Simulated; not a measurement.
# Cu2Se2Co2O2, PBE +U: a self-consistent calculation at fixed positions

Program: an electronic-structure code (development build), plane waves with its own PAW datasets. The cell is a known structure type with other elements put in, then strained and with its atoms displaced. It was generated, and needn't be a real material.

## Input

Lengths are in Å, energies in eV and positions fractional. Keys for the starting density, mixing and convergence are left out.

```yaml
crystal:
  lattice:
    - [3.818163, -0.013895, -6.0e-05]
    - [-0.013895, 3.867945, -0.026755]
    - [-0.000135, -0.060518, 8.700846]
  atoms:
    - { symbol: Cu, position: [0.728873, 0.208526, 0.496222] }
    - { symbol: Cu, position: [0.264995, 0.754858, 0.476789] }
    - { symbol: Se, position: [0.213176, 0.250733, 0.324894] }
    - { symbol: Se, position: [0.730404, 0.743653, 0.64322] }
    - { symbol: Co, position: [0.225293, 0.748242, 0.000461] }
    - { symbol: Co, position: [0.740807, 0.24093, 0.024533] }
    - { symbol: O, position: [0.270375, 0.247872, 0.910184] }
    - { symbol: O, position: [0.762284, 0.716391, 0.077259] }
kpoints:
  mp_grid: { grid: [5, 5, 2], shift: [0.5, 0.0, 0.0] }
magnetization:
  spin_polarized: true
scf:
  occupations: { method: fermi_dirac }
hamiltonian:
  pseudopotentials: { kind: paw }
  xc: pbe
  hubbard:
    projectors: all-electron-ortho-atomic
    sites:
      - { species: Co, l: d, u_eff: 2.36 }
      - { species: Cu, l: d, u_eff: 4.15 }
basis:
  ecutwfc: 420
```

## Result

- Free energy: -35569.2836 eV per cell, -4446.1605 eV per atom (its zero depends on the PAW datasets)
- Energy extrapolated to zero smearing: -35569.2069 eV per cell
- Valence electrons: 116
- k-points at the start of the run: 26
- Spin: collinear
- Total spin moment of the cell: about -0.1 μB

Electrons near each atom are the smooth valence density's integral over a sphere (radii in Å: Cu 1.40, Se 1.40, Co 1.39, O 0.95). The spheres may overlap, only waves up to 11 Å⁻¹ are summed, and the values aren't ionic charges. The spin moments are the program's own, from other spheres that don't overlap.

| Atom | Electrons | Spin moment, μB |
|---|---|---|
| Cu 1 | 18.92 | -0.01 |
| Cu 2 | 18.93 | -0.01 |
| Se 3 | 15.08 | -0.01 |
| Se 4 | 15.13 | -0.01 |
| Co 5 | 16.49 | -2.36 |
| Co 6 | 16.54 | 2.32 |
| O 7 | 5.57 | 0.00 |
| O 8 | 5.70 | -0.01 |

Long-wave Fourier components of the smooth valence density, as its integral over the cell times exp(-iG·r), in electrons:

| h k l | d, Å | Re | Im |
|---|---|---|---|
| 0 0 1 | 8.700 | -10.4 | -6.85 |
| 0 0 2 | 4.350 | 54.8 | -0.62 |
| 0 1 0 | 3.868 | 3.71 | 0.39 |
| 1 0 0 | 3.818 | -1.22 | 0.31 |
| 0 1 -1 | 3.553 | 10.7 | -2.02 |
| 0 1 1 | 3.516 | -19.5 | -2.19 |
| 1 0 -1 | 3.496 | 18.7 | 1.69 |
| 1 0 1 | 3.496 | -10.2 | -5.68 |
| 0 1 -2 | 2.910 | -15.0 | 3.62 |
| 0 0 3 | 2.900 | 15.9 | -6.47 |
| 0 1 2 | 2.871 | 23.4 | 6.09 |
| 1 0 -2 | 2.870 | -36.1 | 2.16 |
| 1 0 2 | 2.869 | 29.8 | 6.52 |
| 1 -1 0 | 2.727 | -23.0 | 2.38 |

This state isn't known to be the ground state.
